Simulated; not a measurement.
# Pt2H8K4, a composed functional: a self-consistent calculation at fixed positions

Program: an electronic-structure code (development build), plane waves with its own PAW datasets. The cell is disordered. It was generated, and needn't be a real material.

## Input

Lengths are in Å, energies in eV and positions fractional. Keys for the starting density, mixing and convergence are left out.

```yaml
crystal:
  lattice:
    - [7.431798, -0.345555, 2.012358]
    - [0.701253, 5.429789, -0.990239]
    - [-1.323173, 0.043341, 6.781306]
  atoms:
    - { symbol: Pt, position: [0.587899, 0.239586, 0.85287] }
    - { symbol: Pt, position: [0.021266, 0.840947, 0.743998] }
    - { symbol: H, position: [0.547142, 0.192912, 0.163491] }
    - { symbol: H, position: [0.237427, 0.078525, 0.010045] }
    - { symbol: H, position: [0.278027, 0.329411, 0.701604] }
    - { symbol: H, position: [0.172541, 0.67244, 0.464857] }
    - { symbol: H, position: [0.067351, 0.234883, 0.840349] }
    - { symbol: H, position: [0.655402, 0.148075, 0.411032] }
    - { symbol: H, position: [0.297607, 0.939667, 0.37316] }
    - { symbol: H, position: [0.342828, 0.171222, 0.305296] }
    - { symbol: K, position: [0.488481, 0.68355, 0.600363] }
    - { symbol: K, position: [0.991244, 0.242798, 0.436397] }
    - { symbol: K, position: [0.729014, 0.766272, 0.113724] }
    - { symbol: K, position: [0.231374, 0.583423, 0.072299] }
kpoints:
  mp_grid: { grid: [3, 4, 3], shift: [0.0, 0.5, 0.0] }
magnetization:
  spin_polarized: false
scf:
  occupations: { method: fermi_dirac }
  lower_state_search: "off"
hamiltonian:
  pseudopotentials: { kind: paw }
  xc: { exchange: r2scan, correlation: pbe }
basis:
  ecutwfc: 500
```

## Result

- Free energy: -31357.7101 eV per cell, -2239.8364 eV per atom (its zero depends on the PAW datasets)
- Energy extrapolated to zero smearing: -31357.6534 eV per cell
- Valence electrons: 80
- k-points at the start of the run: 18
- Spin: not polarised

Electrons near each atom are the smooth valence density's integral over a sphere (radii in Å: Pt 1.40, H 0.66, K 1.40). The spheres may overlap, only waves up to 11 Å⁻¹ are summed, and the values aren't ionic charges.

| Atom | Electrons |
|---|---|
| Pt 1 | 16.63 |
| Pt 2 | 16.63 |
| H 3 | 0.49 |
| H 4 | 0.49 |
| H 5 | 0.51 |
| H 6 | 0.55 |
| H 7 | 0.47 |
| H 8 | 0.55 |
| H 9 | 0.50 |
| H 10 | 0.46 |
| K 11 | 7.82 |
| K 12 | 7.83 |
| K 13 | 7.83 |
| K 14 | 7.85 |

Long-wave Fourier components of the smooth valence density, as its integral over the cell times exp(-iG·r), in electrons:

| h k l | d, Å | Re | Im |
|---|---|---|---|
| 1 0 0 | 7.679 | 1.12 | 2.48 |
| 0 0 1 | 6.759 | 7.51 | 21.2 |
| 0 1 0 | 5.454 | 3.62 | 4.03 |
| 1 0 1 | 5.285 | -10.8 | 4.38 |
| 1 0 -1 | 4.886 | -6.43 | 3.83 |
| 0 1 -1 | 4.719 | -1.22 | -8.19 |
| 1 1 0 | 4.546 | 14.6 | 17.9 |
| 1 -1 0 | 4.353 | 1.59 | -6.68 |
| 1 -1 1 | 4.048 | 17.4 | -10.6 |
| 1 1 -1 | 3.994 | 13.0 | 2.29 |
| 0 1 1 | 3.889 | -3.00 | 5.34 |
| 2 0 0 | 3.840 | 16.5 | -18.0 |
| 1 1 1 | 3.584 | -17.1 | 35.3 |
| 2 0 1 | 3.458 | -4.46 | 13.6 |

This state isn't known to be the ground state.
